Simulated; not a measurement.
# Ba2Ti2O6, r2SCAN +U: a self-consistent calculation at fixed positions

Program: an electronic-structure code (development build), plane waves with its own PAW datasets. The cell matches entry 9014743 of the Crystallography Open Database, at 0.974 times its volume per atom.

## Input

Lengths are in Å, energies in eV and positions fractional. Keys for the starting density, mixing and convergence are left out.

```yaml
crystal:
  lattice:
    - [3.97938627, 0.01112089, 3.96820591]
    - [0.01115063, 3.96821582, 0.0]
    - [3.95708501, -0.01112089, -3.96820591]
  atoms:
    - { symbol: Ba, position: [0.0, 0.0, 0.0] }
    - { symbol: Ba, position: [0.5, 0.0, 0.5] }
    - { symbol: Ti, position: [0.4872, 0.4872, 0.0] }
    - { symbol: Ti, position: [0.9872, 0.4872, 0.5] }
    - { symbol: O, position: [0.2651, 0.5109, 0.2458] }
    - { symbol: O, position: [0.7651, 0.5109, 0.7458] }
    - { symbol: O, position: [0.2651, 0.5109, 0.7542] }
    - { symbol: O, position: [0.7651, 0.5109, 0.2542] }
    - { symbol: O, position: [0.0109, 0.0193, 0.5] }
    - { symbol: O, position: [0.5109, 0.0193, 0.0] }
kpoints:
  mp_grid: { grid: [3, 5, 3], shift: [0.0, 0.0, 0.5] }
magnetization:
  spin_polarized: true
scf:
  occupations: { method: fermi_dirac }
hamiltonian:
  pseudopotentials: { kind: paw }
  xc: r2scan
  hubbard:
    projectors: all-electron-ortho-atomic
    sites: [{ species: Ti, l: d, u_eff: 1.43 }]
basis:
  ecutwfc: 500
```

## Result

- Free energy: -20365.0715 eV per cell, -2036.5072 eV per atom (its zero depends on the PAW datasets)
- Energy extrapolated to zero smearing: -20365.0715 eV per cell
- Valence electrons: 80
- k-points at the start of the run: 16
- Spin: collinear, with every site's spin moment under 0.01 μB

Electrons near each atom are the smooth valence density's integral over a sphere (radii in Å: Ba 1.40, Ti 1.40, O 0.95). The spheres may overlap, only waves up to 11 Å⁻¹ are summed, and the values aren't ionic charges.

| Atom | Electrons |
|---|---|
| Ba 1 | 7.46 |
| Ba 2 | 7.46 |
| Ti 3 | 12.00 |
| Ti 4 | 12.00 |
| O 5 | 5.78 |
| O 6 | 5.78 |
| O 7 | 5.78 |
| O 8 | 5.78 |
| O 9 | 5.78 |
| O 10 | 5.78 |

Long-wave Fourier components of the smooth valence density, as its integral over the cell times exp(-iG·r), in electrons:

| h k l | d, Å | Re | Im |
|---|---|---|---|
| 1 0 1 | 3.968 | -17.0 | -1.25 |
| 1 0 -1 | 3.968 | -17.0 | -1.25 |
| 0 1 0 | 3.968 | -17.0 | -1.25 |
| 2 0 0 | 2.810 | 10.9 | 4.36 |
| 1 1 1 | 2.810 | 10.9 | 4.36 |
| 1 1 -1 | 2.810 | 10.9 | 4.36 |
| 0 0 2 | 2.802 | 10.8 | 0.00 |
| 1 -1 1 | 2.802 | 10.8 | 0.00 |
| 1 -1 -1 | 2.802 | 10.8 | 0.00 |
| 2 1 0 | 2.297 | 13.7 | -8.40 |
| 0 1 2 | 2.289 | 14.0 | -2.81 |
| 0 1 -2 | 2.289 | 14.0 | -2.81 |
| 2 -1 0 | 2.289 | 14.0 | -2.81 |
| 2 0 2 | 1.984 | 28.9 | -1.66 |

This state isn't known to be the ground state.
